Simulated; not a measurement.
# RuO3Ca, PBE +U with spin-orbit coupling: a self-consistent calculation at fixed positions

Program: an electronic-structure code (development build), plane waves with its own PAW datasets. The cell is a known structure type with other elements put in, at an estimated volume, with no exact symmetry. It was generated, and needn't be a real material.

## Input

Lengths are in Å, energies in eV and positions fractional. Keys for the starting density, mixing and convergence are left out.

```yaml
crystal:
  lattice:
    - [4.05434072, 0.0, 0.0]
    - [0.0, 4.05434072, 0.0]
    - [0.0, 0.0, 4.05434072]
  atoms:
    - { symbol: Ru, position: [0.974753457, 0.009426978, 0.016785172] }
    - { symbol: O, position: [0.505668278, 0.983678249, 0.007309638] }
    - { symbol: O, position: [0.99320936, 0.50780187, 0.988090254] }
    - { symbol: O, position: [0.987601381, 0.980927936, 0.495778904] }
    - { symbol: Ca, position: [0.497117085, 0.501367348, 0.491106675] }
kpoints:
  mp_grid: { grid: [5, 5, 5], shift: [0.5, 0.5, 0.5] }
magnetization:
  noncollinear: true
  spin_orbit: true
scf:
  occupations: { method: fermi_dirac }
hamiltonian:
  pseudopotentials: { kind: paw_fr }
  xc: pbe
  hubbard:
    projectors: all-electron-ortho-atomic
    sites: [{ species: Ru, l: d, u_eff: 3.88 }]
basis:
  ecutwfc: 420
```

## Result

- Free energy: -9396.3872 eV per cell, -1879.2774 eV per atom (its zero depends on the PAW datasets)
- Energy extrapolated to zero smearing: -9396.3435 eV per cell
- Valence electrons: 44
- k-points at the start of the run: 63
- Spin: spinor wavefunctions, with every site's spin moment under 0.01 μB

Electrons near each atom are the smooth valence density's integral over a sphere (radii in Å: Ru 1.40, O 0.95, Ca 1.40). The spheres may overlap, only waves up to 11 Å⁻¹ are summed, and the values aren't ionic charges.

| Atom | Electrons |
|---|---|
| Ru 1 | 15.50 |
| O 2 | 5.66 |
| O 3 | 5.63 |
| O 4 | 5.65 |
| Ca 5 | 8.24 |

Eigenvalues of the Hubbard occupation matrices (spin and orbital together):

- Ru 1 4d: 0.39 0.39 0.39 0.39 0.49 0.49 0.95 0.95 0.96 0.96

Long-wave Fourier components of the smooth valence density, as the integral over the cell of the density times exp(-iG·r), in electrons:

| h k l | d, Å | Re | Im |
|---|---|---|---|
| 0 0 1 | 4.054 | 9.95 | -1.60 |
| 0 1 0 | 4.054 | 9.93 | 0.78 |
| 1 0 0 | 4.054 | 9.88 | 2.54 |
| 0 1 1 | 2.867 | 9.97 | -1.77 |
| 0 1 -1 | 2.867 | 10.1 | 0.84 |
| 1 0 1 | 2.867 | 10.1 | 1.29 |
| 1 0 -1 | 2.867 | 9.74 | 1.77 |
| 1 1 0 | 2.867 | 9.95 | 1.54 |
| 1 -1 0 | 2.867 | 9.89 | 2.15 |
| 1 1 1 | 2.341 | -7.90 | -1.47 |
| 1 1 -1 | 2.341 | -8.07 | 0.98 |
| 1 -1 1 | 2.341 | -7.92 | 0.59 |
| 1 -1 -1 | 2.341 | -8.38 | 3.02 |
| 0 0 2 | 2.027 | 18.4 | -0.49 |

A later search on this cell and these settings reached a state 66 meV per atom lower, so the state above isn't the ground state.
